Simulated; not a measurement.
# F6MnPt, PBEsol with spin-orbit coupling: a self-consistent calculation at fixed positions

Program: an electronic-structure code (development build), plane waves with its own PAW datasets. The cell is a crystal's, with a point defect. It was generated, and needn't be a real material.

## Input

Lengths are in Å, energies in eV and positions fractional. Keys for the starting density, mixing and convergence are left out.

```yaml
crystal:
  lattice:
    - [4.889186, -0.060569, -0.042892]
    - [-2.497047, 4.352036, 0.017558]
    - [-0.005002, -2.885348, 4.707163]
  atoms:
    - { symbol: F, position: [0.216411, 0.894868, 0.741632] }
    - { symbol: F, position: [0.884153, 0.12035, 0.748127] }
    - { symbol: F, position: [0.6045, 0.47957, 0.745909] }
    - { symbol: F, position: [0.739685, 0.11436, 0.22491] }
    - { symbol: F, position: [0.154447, 0.891348, 0.249275] }
    - { symbol: F, position: [0.355733, 0.448346, 0.234908] }
    - { symbol: Mn, position: [0.982926, 0.985235, 0.976189], spin: 4.5, spin_axis: [-0.00091, -0.5226, 0.85258] }
    - { symbol: Pt, position: [0.530773, 0.999044, 0.491866] }
kpoints:
  mp_grid: { grid: [5, 5, 4], shift: [0.0, 0.5, 0.0] }
magnetization:
  noncollinear: true
  spin_orbit: true
scf:
  occupations: { method: fermi_dirac }
hamiltonian:
  pseudopotentials: { kind: paw_fr }
  xc: pbesol
total_charge: 1
basis:
  ecutwfc: 420
```

## Result

- Free energy: -21092.1359 eV per cell, -2636.5170 eV per atom (its zero depends on the PAW datasets)
- Energy extrapolated to zero smearing: -21092.0953 eV per cell
- Valence electrons: 74
- k-points at the start of the run: 100
- Spin: spinor wavefunctions
- Total spin moment of the cell: about (-1.6, -3.5, -0.3) μB

Electrons near each atom are the smooth valence density's integral over a sphere (radii in Å: F 0.96, Mn 1.40, Pt 1.40). The spheres may overlap, only waves up to 11 Å⁻¹ are summed, and the values aren't ionic charges. The spin moments are the program's own, under a smooth weight round each atom that overlaps its neighbours', so an atom can show some of a neighbour's spin and they needn't add up to the total.

| Atom | Electrons | Spin moment (x, y, z), μB |
|---|---|---|
| F 1 | 6.70 | -0.14, -0.31, -0.03 |
| F 2 | 6.77 | -0.12, -0.26, -0.02 |
| F 3 | 6.65 | -0.08, -0.19, -0.02 |
| F 4 | 6.69 | -0.09, -0.19, -0.02 |
| F 5 | 6.67 | -0.06, -0.12, -0.01 |
| F 6 | 6.65 | -0.11, -0.23, -0.02 |
| Mn 7 | 15.37 | -1.39, -2.86, -0.23 |
| Pt 8 | 17.16 | -0.04, -0.20, -0.03 |

Long-wave Fourier components of the smooth valence density, as its integral over the cell times exp(-iG·r), in electrons:

| h k l | d, Å | Re | Im |
|---|---|---|---|
| 0 0 1 | 4.704 | -0.79 | 1.16 |
| 0 1 -1 | 4.134 | -0.54 | -0.70 |
| 1 -1 0 | 4.129 | 1.37 | 0.56 |
| 1 0 0 | 4.017 | -0.83 | 1.72 |
| 0 1 0 | 3.681 | 29.8 | -2.12 |
| 1 -1 1 | 3.649 | 27.9 | 3.07 |
| 1 0 -1 | 3.641 | 27.9 | -4.44 |
| 1 -1 -1 | 2.747 | 14.3 | -4.21 |
| 0 1 -2 | 2.736 | 14.5 | 0.26 |
| 1 0 1 | 2.683 | 13.5 | 2.98 |
| 1 -2 1 | 2.509 | 7.05 | 1.69 |
| 1 1 -1 | 2.455 | 5.12 | -3.90 |
| 2 -1 0 | 2.444 | 1.03 | -3.21 |
| 1 0 -2 | 2.362 | -0.18 | 1.70 |

This state isn't known to be the ground state.
